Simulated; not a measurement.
# Sb2Te3, PBE: a self-consistent calculation at fixed positions

Program: an electronic-structure code (development build), plane waves with its own PAW datasets. The cell is strained, with displaced atoms. It was generated, and needn't be a real material.

## Input

Lengths are in Å, energies in eV and positions fractional. Keys for the starting density, mixing and convergence are left out.

```yaml
crystal:
  lattice:
    - [4.321943, -0.049219, 0.028442]
    - [-2.203597, 3.776694, 0.043663]
    - [-2.108347, 1.432362, 10.072718]
  atoms:
    - { symbol: Sb, position: [0.626804, 0.434898, 0.792729] }
    - { symbol: Sb, position: [0.395285, 0.613896, 0.202447] }
    - { symbol: Te, position: [0.771309, 0.197131, 0.364489] }
    - { symbol: Te, position: [0.198218, 0.790106, 0.624801] }
    - { symbol: Te, position: [0.995548, 0.994372, 0.992993] }
kpoints:
  mp_grid: { grid: [5, 5, 2], shift: [0.5, 0.0, 0.0] }
magnetization:
  spin_polarized: false
scf:
  occupations: { method: methfessel_paxton, width: 0.0443 }
  lower_state_search: "off"
hamiltonian:
  pseudopotentials: { kind: paw }
  xc: pbe
basis:
  ecutwfc: 420
```

## Result

- Free energy: -33909.3540 eV per cell, -6781.8708 eV per atom (its zero depends on the PAW datasets)
- Energy extrapolated to zero smearing: -33909.3540 eV per cell
- Valence electrons: 78
- k-points at the start of the run: 26
- Spin: not polarised

Electrons near each atom are the smooth valence density's integral over a sphere (radii in Å: Sb 1.40, Te 1.40). The spheres may overlap, only waves up to 11 Å⁻¹ are summed, and the values aren't ionic charges.

| Atom | Electrons |
|---|---|
| Sb 1 | 12.91 |
| Sb 2 | 12.91 |
| Te 3 | 14.04 |
| Te 4 | 14.04 |
| Te 5 | 14.04 |

Long-wave Fourier components of the smooth valence density, as the integral over the cell of the density times exp(-iG·r), in electrons:

| h k l | d, Å | Re | Im |
|---|---|---|---|
| 0 0 1 | 10.063 | 2.37 | 0.10 |
| 0 0 2 | 5.032 | -8.92 | 0.39 |
| 1 -1 -1 | 3.754 | -1.24 | -1.64 |
| 0 1 0 | 3.707 | 0.19 | 3.26 |
| 1 0 0 | 3.692 | 0.69 | 1.82 |
| 0 1 1 | 3.666 | -3.08 | -1.32 |
| 1 -1 0 | 3.665 | -2.36 | -0.67 |
| 1 0 -1 | 3.578 | 0.69 | -2.04 |
| 1 -1 -2 | 3.386 | 7.27 | -1.90 |
| 1 0 1 | 3.364 | 5.33 | 3.11 |
| 0 0 3 | 3.354 | 11.6 | 2.31 |
| 0 1 -1 | 3.317 | 6.34 | 2.37 |
| 0 1 2 | 3.231 | 47.0 | 0.97 |
| 1 -1 1 | 3.200 | 47.2 | 3.87 |

This state isn't known to be the ground state.
